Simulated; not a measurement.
# B4Er2H2, r2SCAN: a self-consistent calculation at fixed positions

Program: an electronic-structure code (development build), plane waves with its own PAW datasets. The cell is a known structure type with other elements put in, at an estimated volume. It was generated, and needn't be a real material.

## Input

Lengths are in Å, energies in eV and positions fractional. Keys for the starting density, mixing and convergence are left out.

```yaml
crystal:
  lattice:
    - [5.83956894, 0.0, 0.0]
    - [0.0, 3.56144092, 0.0]
    - [-1.40398331, 0.0, 4.00913793]
  atoms:
    - { symbol: B, position: [0.571, 0.75, 0.755] }
    - { symbol: B, position: [0.429, 0.25, 0.245] }
    - { symbol: Er, position: [0.1918, 0.75, 0.331], spin: 3.0 }
    - { symbol: Er, position: [0.8082, 0.25, 0.669], spin: -3.0 }
    - { symbol: B, position: [0.058, 0.75, 0.771] }
    - { symbol: B, position: [0.942, 0.25, 0.229] }
    - { symbol: H, position: [0.582, 0.75, 0.988] }
    - { symbol: H, position: [0.418, 0.25, 0.012] }
kpoints:
  mp_grid: { grid: [3, 5, 5], shift: [0.5, 0.0, 0.0] }
magnetization:
  spin_polarized: true
scf:
  occupations: { method: fermi_dirac }
hamiltonian:
  pseudopotentials: { kind: paw }
  xc: r2scan
basis:
  ecutwfc: 500
```

## Result

- Free energy: -24845.4961 eV per cell, -3105.6870 eV per atom (its zero depends on the PAW datasets)
- Energy extrapolated to zero smearing: -24845.4585 eV per cell
- Valence electrons: 58
- k-points at the start of the run: 38 (the crystal's symmetry wasn't imposed)
- Spin: collinear
- Total spin moment of the cell: about 0.0 μB

Electrons near each atom are the smooth valence density's integral over a sphere (radii in Å: B 1.15, Er 1.40, H 0.66). The spheres may overlap, only waves up to 11 Å⁻¹ are summed, and the values aren't ionic charges. The spin moments are the program's own, from other spheres that don't overlap.

| Atom | Electrons | Spin moment, μB |
|---|---|---|
| B 1 | 3.09 | 0.00 |
| B 2 | 3.09 | 0.00 |
| Er 3 | 20.61 | 2.96 |
| Er 4 | 20.61 | -2.96 |
| B 5 | 2.85 | 0.04 |
| B 6 | 2.85 | -0.04 |
| H 7 | 0.99 | 0.00 |
| H 8 | 0.99 | 0.00 |

Long-wave Fourier components of the smooth valence density, as its integral over the cell times exp(-iG·r), in electrons:

| h k l | d, Å | Re | Im |
|---|---|---|---|
| 1 0 0 | 5.511 | 12.3 | 0.00 |
| 0 0 1 | 4.009 | -14.3 | 0.00 |
| 1 0 -1 | 3.916 | 20.9 | 0.00 |
| 1 1 0 | 2.991 | 25.9 | 0.00 |
| 1 -1 0 | 2.991 | -25.9 | 0.00 |
| 1 0 1 | 2.828 | -28.6 | 0.00 |
| 2 0 0 | 2.756 | -16.2 | 0.00 |
| 2 0 -1 | 2.731 | 23.0 | 0.00 |
| 0 1 1 | 2.663 | 18.5 | 0.00 |
| 0 1 -1 | 2.663 | -18.5 | 0.00 |
| 1 1 -1 | 2.635 | -20.7 | 0.00 |
| 1 -1 -1 | 2.635 | 20.7 | 0.00 |
| 1 1 1 | 2.215 | -3.63 | 0.00 |
| 1 -1 1 | 2.215 | 3.63 | 0.00 |

This state isn't known to be the ground state. An open f shell has many self-consistent states, and a run often ends in a higher one.
